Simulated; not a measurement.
# Na2O8Pt6, a composed functional: a self-consistent calculation at fixed positions

Program: an electronic-structure code (development build), plane waves with its own PAW datasets. The cell is strained, with displaced atoms. It was generated, and needn't be a real material.

## Input

Lengths are in Å, energies in eV and positions fractional. Keys for the starting density, mixing and convergence are left out.

```yaml
crystal:
  lattice:
    - [5.798274, -0.27108, -0.164274]
    - [-0.27108, 5.588619, 0.102805]
    - [-0.164274, 0.102805, 5.648341]
  atoms:
    - { symbol: Na, position: [0.001783, 0.011123, 0.985659] }
    - { symbol: Na, position: [0.505891, 0.509926, 0.5045] }
    - { symbol: O, position: [0.250481, 0.24773, 0.259157] }
    - { symbol: O, position: [0.241114, 0.722443, 0.745383] }
    - { symbol: O, position: [0.767506, 0.737772, 0.24528] }
    - { symbol: O, position: [0.750885, 0.251491, 0.757431] }
    - { symbol: O, position: [0.76068, 0.744929, 0.754471] }
    - { symbol: O, position: [0.763106, 0.263373, 0.244192] }
    - { symbol: O, position: [0.234658, 0.265193, 0.723834] }
    - { symbol: O, position: [0.235753, 0.729187, 0.238807] }
    - { symbol: Pt, position: [0.248157, 0.015213, 0.488441] }
    - { symbol: Pt, position: [0.499308, 0.750693, 0.985141] }
    - { symbol: Pt, position: [0.754567, 0.004023, 0.497594] }
    - { symbol: Pt, position: [0.49576, 0.256017, 0.022239] }
    - { symbol: Pt, position: [0.003073, 0.499005, 0.754722] }
    - { symbol: Pt, position: [0.007995, 0.517821, 0.242659] }
kpoints:
  mp_grid: { grid: [3, 3, 3], shift: [0.0, 0.0, 0.5] }
magnetization:
  spin_polarized: false
scf:
  occupations: { method: fermi_dirac, width: 0.0105 }
  lower_state_search: "off"
hamiltonian:
  pseudopotentials: { kind: paw }
  xc: { exchange: { slater: 0.47, rpw86: 0.53 }, correlation: pbe }
basis:
  ecutwfc: 420
```

## Result

- Free energy: -81775.5163 eV per cell, -5110.9698 eV per atom (its zero depends on the PAW datasets)
- Energy extrapolated to zero smearing: -81775.5151 eV per cell
- Valence electrons: 174
- k-points at the start of the run: 14
- Spin: not polarised

Electrons near each atom are the smooth valence density's integral over a sphere (radii in Å: Na 1.40, O 0.95, Pt 1.40). The spheres may overlap, only waves up to 11 Å⁻¹ are summed, and the values aren't ionic charges.

| Atom | Electrons |
|---|---|
| Na 1 | 8.56 |
| Na 2 | 8.55 |
| O 3 | 5.82 |
| O 4 | 5.87 |
| O 5 | 5.69 |
| O 6 | 5.71 |
| O 7 | 5.69 |
| O 8 | 5.81 |
| O 9 | 5.70 |
| O 10 | 5.91 |
| Pt 11 | 17.45 |
| Pt 12 | 17.17 |
| Pt 13 | 17.18 |
| Pt 14 | 17.17 |
| Pt 15 | 17.83 |
| Pt 16 | 18.06 |

Long-wave Fourier components of the smooth valence density, as its integral over the cell times exp(-iG·r), in electrons:

| h k l | d, Å | Re | Im |
|---|---|---|---|
| 1 0 0 | 5.772 | 3.30 | -1.30 |
| 0 0 1 | 5.639 | 0.76 | -1.08 |
| 0 1 0 | 5.568 | -3.65 | -0.39 |
| 1 -1 0 | 4.209 | -10.0 | 0.49 |
| 1 0 -1 | 4.149 | -10.1 | -0.03 |
| 0 1 1 | 4.028 | -14.7 | 1.04 |
| 1 0 1 | 3.927 | -12.2 | 1.56 |
| 0 1 -1 | 3.899 | -11.2 | 2.77 |
| 1 1 0 | 3.832 | -11.6 | 2.53 |
| 1 -1 -1 | 3.482 | 3.34 | -0.51 |
| 1 -1 1 | 3.273 | -8.93 | 0.56 |
| 1 1 -1 | 3.190 | -2.04 | -0.69 |
| 1 1 1 | 3.149 | 3.75 | 0.92 |
| 2 0 0 | 2.886 | 0.47 | -0.80 |

This state isn't known to be the ground state.
